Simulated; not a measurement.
# Pd4As4Se4, a composed functional: a self-consistent calculation at fixed positions

Program: an electronic-structure code (development build), plane waves with its own PAW datasets. The cell matches entry 9012263 of the Crystallography Open Database, at 1.000 times its volume per atom.

## Input

Lengths are in Å, energies in eV and positions fractional. Keys for the starting density, mixing and convergence are left out.

```yaml
crystal:
  lattice:
    - [6.094467, 0.0, 0.0]
    - [0.0, 6.094467, 0.0]
    - [0.0, 0.0, 6.094467]
  atoms:
    - { symbol: Pd, position: [0.9939, 0.9939, 0.9939] }
    - { symbol: Pd, position: [0.5061, 0.0061, 0.4939] }
    - { symbol: Pd, position: [0.4939, 0.5061, 0.0061] }
    - { symbol: Pd, position: [0.0061, 0.4939, 0.5061] }
    - { symbol: As, position: [0.61403, 0.61403, 0.61403] }
    - { symbol: As, position: [0.88597, 0.38597, 0.11403] }
    - { symbol: As, position: [0.11403, 0.88597, 0.38597] }
    - { symbol: As, position: [0.38597, 0.11403, 0.88597] }
    - { symbol: Se, position: [0.3838, 0.3838, 0.3838] }
    - { symbol: Se, position: [0.1162, 0.6162, 0.8838] }
    - { symbol: Se, position: [0.8838, 0.1162, 0.6162] }
    - { symbol: Se, position: [0.6162, 0.8838, 0.1162] }
kpoints:
  mp_grid: { grid: [3, 3, 3], shift: [0.5, 0.5, 0.5] }
magnetization:
  spin_polarized: false
scf:
  occupations: { method: fermi_dirac }
  lower_state_search: "off"
hamiltonian:
  pseudopotentials: { kind: paw }
  xc: { exchange: b88, correlation: lda }
basis:
  ecutwfc: 420
```

## Result

- Free energy: -69860.2443 eV per cell, -5821.6870 eV per atom (its zero depends on the PAW datasets)
- Energy extrapolated to zero smearing: -69860.1112 eV per cell
- Valence electrons: 196
- k-points at the start of the run: 4
- Spin: not polarised

Electrons near each atom are the smooth valence density's integral over a sphere (radii in Å: Pd 1.40, As 1.40, Se 1.40). The spheres may overlap, only waves up to 11 Å⁻¹ are summed, and the values aren't ionic charges.

| Atom | Electrons |
|---|---|
| Pd 1 | 17.52 |
| Pd 2 | 17.52 |
| Pd 3 | 17.52 |
| Pd 4 | 17.52 |
| As 5 | 14.03 |
| As 6 | 14.03 |
| As 7 | 14.03 |
| As 8 | 14.03 |
| Se 9 | 15.20 |
| Se 10 | 15.20 |
| Se 11 | 15.20 |
| Se 12 | 15.20 |

Long-wave Fourier components of the smooth valence density, as its integral over the cell times exp(-iG·r), in electrons:

| h k l | d, Å | Re | Im |
|---|---|---|---|
| 0 1 1 | 4.309 | 0.00 | 4.14 |
| 0 1 -1 | 4.309 | 0.00 | 4.14 |
| 1 0 1 | 4.309 | 0.00 | 4.14 |
| 1 0 -1 | 4.309 | 0.00 | -4.14 |
| 1 1 0 | 4.309 | 0.00 | 4.14 |
| 1 -1 0 | 4.309 | 0.00 | 4.14 |
| 1 1 1 | 3.519 | 13.4 | 1.66 |
| 1 1 -1 | 3.519 | 13.4 | -1.66 |
| 1 -1 1 | 3.519 | 13.4 | -1.66 |
| 1 -1 -1 | 3.519 | 13.4 | 1.66 |
| 0 0 2 | 3.047 | 57.6 | 0.00 |
| 0 2 0 | 3.047 | 57.6 | 0.00 |
| 2 0 0 | 3.047 | 57.6 | 0.00 |
| 0 1 2 | 2.725 | 0.00 | 1.03 |

This state isn't known to be the ground state.
